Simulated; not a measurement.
# H4Cl4F6Mo2, r2SCAN: a self-consistent calculation at fixed positions

Program: an electronic-structure code (development build), plane waves with its own PAW datasets. The cell is disordered. It was generated, and needn't be a real material.

## Input

Lengths are in Å, energies in eV and positions fractional. Keys for the starting density, mixing and convergence are left out.

```yaml
crystal:
  lattice:
    - [6.509112, -0.628527, 0.617443]
    - [1.240238, 5.812811, -0.158324]
    - [-1.619428, -0.813784, 7.661636]
  atoms:
    - { symbol: H, position: [0.751938, 0.631442, 0.641187] }
    - { symbol: H, position: [0.080051, 0.836114, 0.640523] }
    - { symbol: H, position: [0.387581, 0.9385, 0.396239] }
    - { symbol: H, position: [0.368345, 0.459542, 0.262616] }
    - { symbol: Cl, position: [0.364633, 0.153832, 0.733634] }
    - { symbol: Cl, position: [0.666961, 0.667429, 0.298343] }
    - { symbol: Cl, position: [0.833545, 0.545161, 0.934899] }
    - { symbol: Cl, position: [0.750145, 0.08927, 0.552094] }
    - { symbol: F, position: [0.653534, 0.035956, 0.986898] }
    - { symbol: F, position: [0.9391, 0.019991, 0.850014] }
    - { symbol: F, position: [0.036376, 0.461424, 0.657925] }
    - { symbol: F, position: [0.562569, 0.169314, 0.255162] }
    - { symbol: F, position: [0.326039, 0.439456, 0.510621] }
    - { symbol: F, position: [0.111621, 0.704026, 0.29007] }
    - { symbol: Mo, position: [0.31892, 0.707432, 0.946458] }
    - { symbol: Mo, position: [0.024576, 0.202144, 0.234403] }
kpoints:
  mp_grid: { grid: [3, 3, 3], shift: [0.0, 0.5, 0.0] }
magnetization:
  spin_polarized: false
scf:
  occupations: { method: fermi_dirac }
  lower_state_search: "off"
hamiltonian:
  pseudopotentials: { kind: paw }
  xc: r2scan
basis:
  ecutwfc: 500
```

## Result

- Free energy: -19157.9836 eV per cell, -1197.3740 eV per atom (its zero depends on the PAW datasets)
- Energy extrapolated to zero smearing: -19157.6266 eV per cell
- Valence electrons: 102
- k-points at the start of the run: 14
- Spin: not polarised

Electrons near each atom are the smooth valence density's integral over a sphere (radii in Å: H 0.66, Cl 1.28, F 0.96, Mo 1.40). The spheres may overlap, only waves up to 11 Å⁻¹ are summed, and the values aren't ionic charges.

| Atom | Electrons |
|---|---|
| H 1 | 0.28 |
| H 2 | 0.30 |
| H 3 | 0.32 |
| H 4 | 0.31 |
| Cl 5 | 5.90 |
| Cl 6 | 5.95 |
| Cl 7 | 5.95 |
| Cl 8 | 5.88 |
| F 9 | 6.49 |
| F 10 | 6.50 |
| F 11 | 6.50 |
| F 12 | 6.50 |
| F 13 | 6.51 |
| F 14 | 6.54 |
| Mo 15 | 11.68 |
| Mo 16 | 11.63 |

Long-wave Fourier components of the smooth valence density, as its integral over the cell times exp(-iG·r), in electrons:

| h k l | d, Å | Re | Im |
|---|---|---|---|
| 0 0 1 | 7.730 | 6.58 | -4.59 |
| 1 0 0 | 6.504 | 7.04 | -2.37 |
| 0 1 0 | 5.833 | 1.78 | -5.63 |
| 1 0 -1 | 5.201 | -4.18 | 3.06 |
| 0 1 -1 | 5.063 | 10.9 | 11.0 |
| 1 0 1 | 4.780 | 1.88 | 4.20 |
| 1 1 0 | 4.564 | 2.76 | 11.2 |
| 0 1 1 | 4.334 | 6.84 | 9.96 |
| 1 1 -1 | 4.294 | 12.0 | -5.39 |
| 1 -1 0 | 4.151 | -10.5 | 15.3 |
| 0 0 2 | 3.865 | -7.57 | 9.61 |
| 1 -1 1 | 3.751 | -8.09 | -0.04 |
| 1 1 1 | 3.645 | 5.00 | -11.3 |
| 1 -1 -1 | 3.569 | -6.90 | 2.03 |

This state isn't known to be the ground state.
